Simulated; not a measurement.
# TaF3, PBE: a self-consistent calculation at fixed positions

Program: an electronic-structure code (development build), plane waves with its own PAW datasets. The cell matches entry 2311073 of the Crystallography Open Database, at 0.977 times its volume per atom.

## Input

Lengths are in Å, energies in eV and positions fractional. Keys for the starting density, mixing and convergence are left out.

```yaml
crystal:
  lattice:
    - [3.871284, 0.0, 0.0]
    - [0.0, 3.871284, 0.0]
    - [0.0, 0.0, 3.871284]
  atoms:
    - { symbol: Ta, position: [0.0, 0.0, 0.0] }
    - { symbol: F, position: [0.5, 0.0, 0.0] }
    - { symbol: F, position: [0.0, 0.5, 0.0] }
    - { symbol: F, position: [0.0, 0.0, 0.5] }
kpoints:
  mp_grid: { grid: [5, 5, 5], shift: [0.5, 0.5, 0.5] }
magnetization:
  spin_polarized: false
scf:
  occupations: { method: fermi_dirac }
  lower_state_search: "off"
hamiltonian:
  pseudopotentials: { kind: paw }
  xc: pbe
basis:
  ecutwfc: 420
```

## Result

- Free energy: -12357.5576 eV per cell, -3089.3894 eV per atom (its zero depends on the PAW datasets)
- Energy extrapolated to zero smearing: -12357.4873 eV per cell
- Valence electrons: 34
- k-points at the start of the run: 10
- Spin: not polarised

Electrons near each atom are the smooth valence density's integral over a sphere (radii in Å: Ta 1.40, F 0.96). The spheres may overlap, only waves up to 11 Å⁻¹ are summed, and the values aren't ionic charges.

| Atom | Electrons |
|---|---|
| Ta 1 | 12.37 |
| F 2 | 6.86 |
| F 3 | 6.86 |
| F 4 | 6.86 |

Long-wave Fourier components of the smooth valence density, as its integral over the cell times exp(-iG·r), in electrons:

| h k l | d, Å | Re | Im |
|---|---|---|---|
| 0 0 1 | 3.871 | 14.4 | 0.00 |
| 0 1 0 | 3.871 | 14.4 | 0.00 |
| 1 0 0 | 3.871 | 14.4 | 0.00 |
| 0 1 1 | 2.737 | 0.77 | 0.00 |
| 0 1 -1 | 2.737 | 0.77 | 0.00 |
| 1 0 1 | 2.737 | 0.77 | 0.00 |
| 1 0 -1 | 2.737 | 0.77 | 0.00 |
| 1 1 0 | 2.737 | 0.77 | 0.00 |
| 1 -1 0 | 2.737 | 0.77 | 0.00 |
| 1 1 1 | 2.235 | -8.92 | 0.00 |
| 1 1 -1 | 2.235 | -8.92 | 0.00 |
| 1 -1 1 | 2.235 | -8.92 | 0.00 |
| 1 -1 -1 | 2.235 | -8.92 | 0.00 |
| 0 0 2 | 1.936 | 14.9 | 0.00 |

This state isn't known to be the ground state.
